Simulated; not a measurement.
# Mg2Ti2O6, PBE +U: a self-consistent calculation at fixed positions

Program: an electronic-structure code (development build), plane waves with its own PAW datasets. The cell is strained, with displaced atoms. It was generated, and needn't be a real material.

## Input

Lengths are in Å, energies in eV and positions fractional. Keys for the starting density, mixing and convergence are left out.

```yaml
crystal:
  lattice:
    - [2.507219, 4.34632, -0.001127]
    - [-2.508209, 4.346891, 0.000952]
    - [-2.509785, 1.449059, 4.59881]
  atoms:
    - { symbol: Mg, position: [0.370567, 0.287336, 0.096513] }
    - { symbol: Mg, position: [0.690035, 0.685155, 0.929912] }
    - { symbol: Ti, position: [0.126455, 0.70914, 0.406509] }
    - { symbol: Ti, position: [0.828295, 0.317197, 0.534223] }
    - { symbol: O, position: [0.616959, 0.167949, 0.7675] }
    - { symbol: O, position: [0.248892, 0.807658, 0.734949] }
    - { symbol: O, position: [0.963049, 0.508272, 0.748727] }
    - { symbol: O, position: [0.424385, 0.80948, 0.258381] }
    - { symbol: O, position: [0.751003, 0.181324, 0.295313] }
    - { symbol: O, position: [0.038311, 0.513377, 0.228556] }
kpoints:
  mp_grid: { grid: [4, 5, 4], shift: [0.0, 0.0, 0.0] }
magnetization:
  spin_polarized: true
  magnetic_field: 66.45
scf:
  occupations: { method: fermi_dirac }
hamiltonian:
  pseudopotentials: { kind: paw }
  xc: pbe
  hubbard:
    projectors: all-electron-ortho-atomic
    sites: [{ species: Ti, l: d, u_eff: 4.98 }]
basis:
  ecutwfc: 420
```

## Result

- Free energy: -12255.4229 eV per cell, -1225.5423 eV per atom (its zero depends on the PAW datasets)
- Energy extrapolated to zero smearing: -12255.4229 eV per cell
- Valence electrons: 80
- k-points at the start of the run: 42
- Spin: collinear, with every site's spin moment under 0.01 μB

Electrons near each atom are the smooth valence density's integral over a sphere (radii in Å: Mg 1.40, Ti 1.40, O 0.95). The spheres may overlap, only waves up to 11 Å⁻¹ are summed, and the values aren't ionic charges.

| Atom | Electrons |
|---|---|
| Mg 1 | 10.12 |
| Mg 2 | 10.29 |
| Ti 3 | 11.72 |
| Ti 4 | 12.08 |
| O 5 | 5.78 |
| O 6 | 5.71 |
| O 7 | 5.80 |
| O 8 | 5.81 |
| O 9 | 5.89 |
| O 10 | 5.90 |

Long-wave Fourier components of the smooth valence density, as the integral over the cell of the density times exp(-iG·r), in electrons:

| h k l | d, Å | Re | Im |
|---|---|---|---|
| 0 0 1 | 4.598 | -3.28 | -3.88 |
| 1 1 0 | 4.146 | 0.93 | 2.54 |
| 0 1 1 | 4.145 | -1.59 | 1.71 |
| 1 0 0 | 4.142 | 3.47 | 4.12 |
| 1 1 1 | 3.677 | -11.4 | 1.00 |
| 1 0 -1 | 3.677 | -5.82 | -1.27 |
| 0 1 0 | 3.675 | -12.1 | 1.21 |
| 0 1 2 | 2.702 | -19.5 | -1.35 |
| 1 1 -1 | 2.701 | -22.4 | 1.63 |
| 1 0 1 | 2.700 | -20.3 | -0.23 |
| 1 2 1 | 2.509 | 14.6 | 1.02 |
| 2 1 0 | 2.509 | 8.90 | 0.20 |
| 1 -1 -1 | 2.508 | 16.5 | -1.64 |
| 1 0 -2 | 2.329 | 6.04 | 1.94 |

This state isn't known to be the ground state.
